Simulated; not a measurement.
# Zn2Pr2, PBE: a self-consistent calculation at fixed positions

Program: an electronic-structure code (development build), plane waves with its own PAW datasets. The cell is strained, with displaced atoms. It was generated, and needn't be a real material.

## Input

Lengths are in Å, energies in eV and positions fractional. Keys for the starting density, mixing and convergence are left out.

```yaml
crystal:
  lattice:
    - [6.990661, 0.152152, -0.057697]
    - [0.076076, 3.512617, 0.043919]
    - [-0.028848, 0.043919, 3.657391]
  atoms:
    - { symbol: Zn, position: [0.251694, 0.525172, 0.519569] }
    - { symbol: Zn, position: [0.758487, 0.495381, 0.513735] }
    - { symbol: Pr, position: [0.021294, 0.014444, 0.007873] }
    - { symbol: Pr, position: [0.525062, 0.011507, 0.023565] }
kpoints:
  mp_grid: { grid: [3, 5, 5], shift: [0.0, 0.0, 0.5] }
magnetization:
  spin_polarized: false
scf:
  occupations: { method: fermi_dirac }
  lower_state_search: "off"
hamiltonian:
  pseudopotentials: { kind: paw }
  xc: pbe
basis:
  ecutwfc: 420
```

## Result

- Free energy: -20507.1074 eV per cell, -5126.7769 eV per atom (its zero depends on the PAW datasets)
- Energy extrapolated to zero smearing: -20506.7019 eV per cell
- Valence electrons: 50
- k-points at the start of the run: 38
- Spin: not polarised

Electrons near each atom are the smooth valence density's integral over a sphere (radii in Å: Zn 1.40, Pr 1.40). The spheres may overlap, only waves up to 11 Å⁻¹ are summed, and the values aren't ionic charges.

| Atom | Electrons |
|---|---|
| Zn 1 | 11.32 |
| Zn 2 | 11.34 |
| Pr 3 | 10.54 |
| Pr 4 | 10.53 |

Long-wave Fourier components of the smooth valence density, as its integral over the cell times exp(-iG·r), in electrons:

| h k l | d, Å | Re | Im |
|---|---|---|---|
| 1 0 0 | 6.985 | 0.52 | 0.24 |
| 0 0 1 | 3.656 | -4.40 | 0.55 |
| 0 1 0 | 3.509 | -4.67 | 0.07 |
| 2 0 0 | 3.493 | -5.31 | -2.75 |
| 1 0 -1 | 3.262 | -0.72 | -0.52 |
| 1 0 1 | 3.217 | 0.13 | 0.74 |
| 1 1 0 | 3.192 | 1.28 | -0.09 |
| 1 -1 0 | 3.082 | -1.96 | 0.18 |
| 0 1 1 | 2.564 | 23.4 | -4.10 |
| 2 0 -1 | 2.547 | 23.5 | -1.00 |
| 2 1 0 | 2.531 | 22.8 | -5.00 |
| 2 0 1 | 2.504 | 22.4 | -5.64 |
| 0 1 -1 | 2.501 | 23.2 | 0.73 |
| 2 -1 0 | 2.423 | 22.1 | -1.60 |

This state isn't known to be the ground state.
